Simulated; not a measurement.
# C4B4Dy2, PBE: a self-consistent calculation at fixed positions

Program: an electronic-structure code (development build), plane waves with its own PAW datasets. The cell is disordered. It was generated, and needn't be a real material.

## Input

Lengths are in Å, energies in eV and positions fractional. Keys for the starting density, mixing and convergence are left out.

```yaml
crystal:
  lattice:
    - [4.649629, -0.029322, -0.175085]
    - [-0.712997, 4.606763, 0.16826]
    - [-0.055084, 0.502539, 5.128357]
  atoms:
    - { symbol: C, position: [0.813484, 0.664562, 0.054191] }
    - { symbol: C, position: [0.726991, 0.953724, 0.211265] }
    - { symbol: C, position: [0.010503, 0.369756, 0.030886] }
    - { symbol: C, position: [0.223306, 0.094699, 0.285664] }
    - { symbol: B, position: [0.181503, 0.855992, 0.017559] }
    - { symbol: B, position: [0.58771, 0.295429, 0.230374] }
    - { symbol: B, position: [0.446557, 0.617273, 0.91465] }
    - { symbol: B, position: [0.060684, 0.997524, 0.656041] }
    - { symbol: Dy, position: [0.140377, 0.548745, 0.460622] }
    - { symbol: Dy, position: [0.593678, 0.161814, 0.759301] }
kpoints:
  mp_grid: { grid: [4, 4, 4], shift: [0.5, 0.5, 0.5] }
magnetization:
  spin_polarized: false
scf:
  occupations: { method: fermi_dirac }
  lower_state_search: "off"
hamiltonian:
  pseudopotentials: { kind: paw }
  xc: pbe
basis:
  ecutwfc: 420
```

## Result

- Free energy: -22818.3313 eV per cell, -2281.8331 eV per atom (its zero depends on the PAW datasets)
- Energy extrapolated to zero smearing: -22817.7129 eV per cell
- Valence electrons: 68
- k-points at the start of the run: 32
- Spin: not polarised

Electrons near each atom are the smooth valence density's integral over a sphere (radii in Å: C 1.06, B 1.15, Dy 1.40). The spheres may overlap, only waves up to 11 Å⁻¹ are summed, and the values aren't ionic charges.

| Atom | Electrons |
|---|---|
| C 1 | 3.80 |
| C 2 | 3.48 |
| C 3 | 3.49 |
| C 4 | 3.61 |
| B 5 | 2.93 |
| B 6 | 2.82 |
| B 7 | 2.77 |
| B 8 | 2.61 |
| Dy 9 | 18.14 |
| Dy 10 | 18.23 |

Long-wave Fourier components of the smooth valence density, as its integral over the cell times exp(-iG·r), in electrons:

| h k l | d, Å | Re | Im |
|---|---|---|---|
| 0 0 1 | 5.105 | -5.63 | 5.08 |
| 1 0 0 | 4.591 | 0.28 | -3.15 |
| 0 1 0 | 4.566 | -3.63 | -8.17 |
| 0 1 1 | 3.643 | 20.4 | 6.13 |
| 1 -1 0 | 3.523 | -21.4 | 0.29 |
| 1 0 -1 | 3.462 | 0.45 | 25.4 |
| 1 0 1 | 3.367 | -15.6 | -0.31 |
| 0 1 -1 | 3.206 | -1.09 | -9.61 |
| 1 -1 -1 | 3.077 | 2.87 | 2.98 |
| 1 1 0 | 3.012 | -5.30 | 22.2 |
| 1 -1 1 | 2.749 | 13.2 | -14.3 |
| 1 1 1 | 2.672 | -5.58 | -6.25 |
| 0 0 2 | 2.552 | -1.43 | 4.53 |
| 1 1 -1 | 2.522 | 9.92 | -14.4 |

This state isn't known to be the ground state.
